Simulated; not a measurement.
# Ba2TlO6Mg, HSE06: a self-consistent calculation at fixed positions

Program: an electronic-structure code (development build), plane waves with its own PAW datasets. The cell is a known structure type with other elements put in, at an estimated volume. It was generated, and needn't be a real material.

## Input

Lengths are in Å, energies in eV and positions fractional. Keys for the starting density, mixing and convergence are left out.

```yaml
crystal:
  lattice:
    - [0.0, 4.142615, 4.142615]
    - [4.142615, 0.0, 4.142615]
    - [4.142615, 4.142615, 0.0]
  atoms:
    - { symbol: Ba, position: [0.25, 0.25, 0.25] }
    - { symbol: Ba, position: [0.75, 0.75, 0.75] }
    - { symbol: Tl, position: [0.0, 0.0, 0.0] }
    - { symbol: O, position: [0.7575, 0.2425, 0.2425] }
    - { symbol: O, position: [0.2425, 0.7575, 0.2425] }
    - { symbol: O, position: [0.2425, 0.7575, 0.7575] }
    - { symbol: O, position: [0.7575, 0.2425, 0.7575] }
    - { symbol: O, position: [0.2425, 0.2425, 0.7575] }
    - { symbol: O, position: [0.7575, 0.7575, 0.2425] }
    - { symbol: Mg, position: [0.5, 0.5, 0.5] }
kpoints:
  mp_grid: { grid: [2, 2, 2], shift: [0, 0, 0] }
magnetization:
  spin_polarized: false
scf:
  occupations: { method: fermi_dirac, width: 0.0666 }
hamiltonian:
  pseudopotentials: { kind: paw }
  xc: hse06
total_charge: -1
basis:
  ecutwfc: 420
```

## Result

The hybrid ran on the mesh above. Its free energy and density were then corrected to a 4×4×4 mesh, by adding the change that a PBE run showed between the two meshes.

- Free energy: -28673.6623 eV per cell, -2867.3662 eV per atom (its zero depends on the PAW datasets)
- Valence electrons: 80
- k-points at the start of the run: 3
- Spin: not polarised

Electrons near each atom are the smooth valence density's integral over a sphere (radii in Å: Ba 1.40, Tl 1.40, O 0.95, Mg 1.40). The spheres may overlap, only waves up to 11 Å⁻¹ are summed, and the values aren't ionic charges.

| Atom | Electrons |
|---|---|
| Ba 1 | 7.39 |
| Ba 2 | 7.39 |
| Tl 3 | 12.29 |
| O 4 | 5.70 |
| O 5 | 5.70 |
| O 6 | 5.70 |
| O 7 | 5.70 |
| O 8 | 5.70 |
| O 9 | 5.70 |
| Mg 10 | 9.42 |

Long-wave Fourier components of the smooth valence density, as its integral over the cell times exp(-iG·r), in electrons:

| h k l | d, Å | Re | Im |
|---|---|---|---|
| 0 0 1 | 4.784 | 2.86 | 0.00 |
| 0 1 0 | 4.784 | 2.86 | 0.00 |
| 1 0 0 | 4.784 | 2.86 | 0.00 |
| 1 1 1 | 4.784 | 2.86 | 0.00 |
| 0 1 1 | 4.143 | 16.6 | 0.00 |
| 1 0 1 | 4.143 | 16.6 | 0.00 |
| 1 1 0 | 4.143 | 16.6 | 0.00 |
| 0 1 -1 | 2.929 | 11.2 | 0.00 |
| 1 0 -1 | 2.929 | 11.2 | 0.00 |
| 1 1 2 | 2.929 | 11.2 | 0.00 |
| 1 2 1 | 2.929 | 11.2 | 0.00 |
| 1 -1 0 | 2.929 | 11.2 | 0.00 |
| 2 1 1 | 2.929 | 11.2 | 0.00 |
| 0 1 2 | 2.498 | -1.35 | 0.00 |

This state isn't known to be the ground state.
